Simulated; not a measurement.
# Ba2Cd2Sn2F2, PBE: a self-consistent calculation at fixed positions

Program: an electronic-structure code (development build), plane waves with its own PAW datasets. The cell is a known structure type with other elements put in, at an estimated volume. It was generated, and needn't be a real material.

## Input

Lengths are in Å, energies in eV and positions fractional. Keys for the starting density, mixing and convergence are left out.

```yaml
crystal:
  lattice:
    - [4.478413, 0.0, 0.0]
    - [0.0, 4.478413, 0.0]
    - [0.0, 0.0, 9.525625]
  atoms:
    - { symbol: Ba, position: [0.25, 0.25, 0.35865] }
    - { symbol: Ba, position: [0.75, 0.75, 0.64135] }
    - { symbol: Cd, position: [0.25, 0.75, 0.0] }
    - { symbol: Cd, position: [0.75, 0.25, 0.0] }
    - { symbol: Sn, position: [0.25, 0.25, 0.81486] }
    - { symbol: Sn, position: [0.75, 0.75, 0.18514] }
    - { symbol: F, position: [0.25, 0.75, 0.5] }
    - { symbol: F, position: [0.75, 0.25, 0.5] }
kpoints:
  mp_grid: { grid: [4, 4, 2], shift: [0.5, 0.5, 0.0] }
magnetization:
  spin_polarized: false
scf:
  occupations: { method: fermi_dirac }
  lower_state_search: "off"
hamiltonian:
  pseudopotentials: { kind: paw }
  xc: pbe
basis:
  ecutwfc: 420
```

## Result

- Free energy: -42080.2435 eV per cell, -5260.0304 eV per atom (its zero depends on the PAW datasets)
- Energy extrapolated to zero smearing: -42080.1732 eV per cell
- Valence electrons: 102
- k-points at the start of the run: 6
- Spin: not polarised

Electrons near each atom are the smooth valence density's integral over a sphere (radii in Å: Ba 1.40, Cd 1.40, Sn 1.40, F 0.96). The spheres may overlap, only waves up to 11 Å⁻¹ are summed, and the values aren't ionic charges.

| Atom | Electrons |
|---|---|
| Ba 1 | 7.39 |
| Ba 2 | 7.39 |
| Cd 3 | 18.84 |
| Cd 4 | 18.84 |
| Sn 5 | 12.35 |
| Sn 6 | 12.35 |
| F 7 | 6.71 |
| F 8 | 6.71 |

Long-wave Fourier components of the smooth valence density, as its integral over the cell times exp(-iG·r), in electrons:

| h k l | d, Å | Re | Im |
|---|---|---|---|
| 0 0 1 | 9.526 | 23.8 | 0.00 |
| 0 0 2 | 4.763 | 28.8 | 0.00 |
| 0 1 1 | 4.053 | 10.5 | 0.00 |
| 0 1 -1 | 4.053 | -10.5 | 0.00 |
| 1 0 1 | 4.053 | 10.5 | 0.00 |
| 1 0 -1 | 4.053 | -10.5 | 0.00 |
| 0 1 2 | 3.263 | 20.4 | 0.00 |
| 0 1 -2 | 3.263 | -20.4 | 0.00 |
| 1 0 2 | 3.263 | 20.4 | 0.00 |
| 1 0 -2 | 3.263 | -20.4 | 0.00 |
| 0 0 3 | 3.175 | 7.29 | 0.00 |
| 1 1 0 | 3.167 | 14.6 | 0.00 |
| 1 -1 0 | 3.167 | -14.6 | 0.00 |
| 1 1 1 | 3.005 | 13.8 | 0.00 |

This state isn't known to be the ground state.
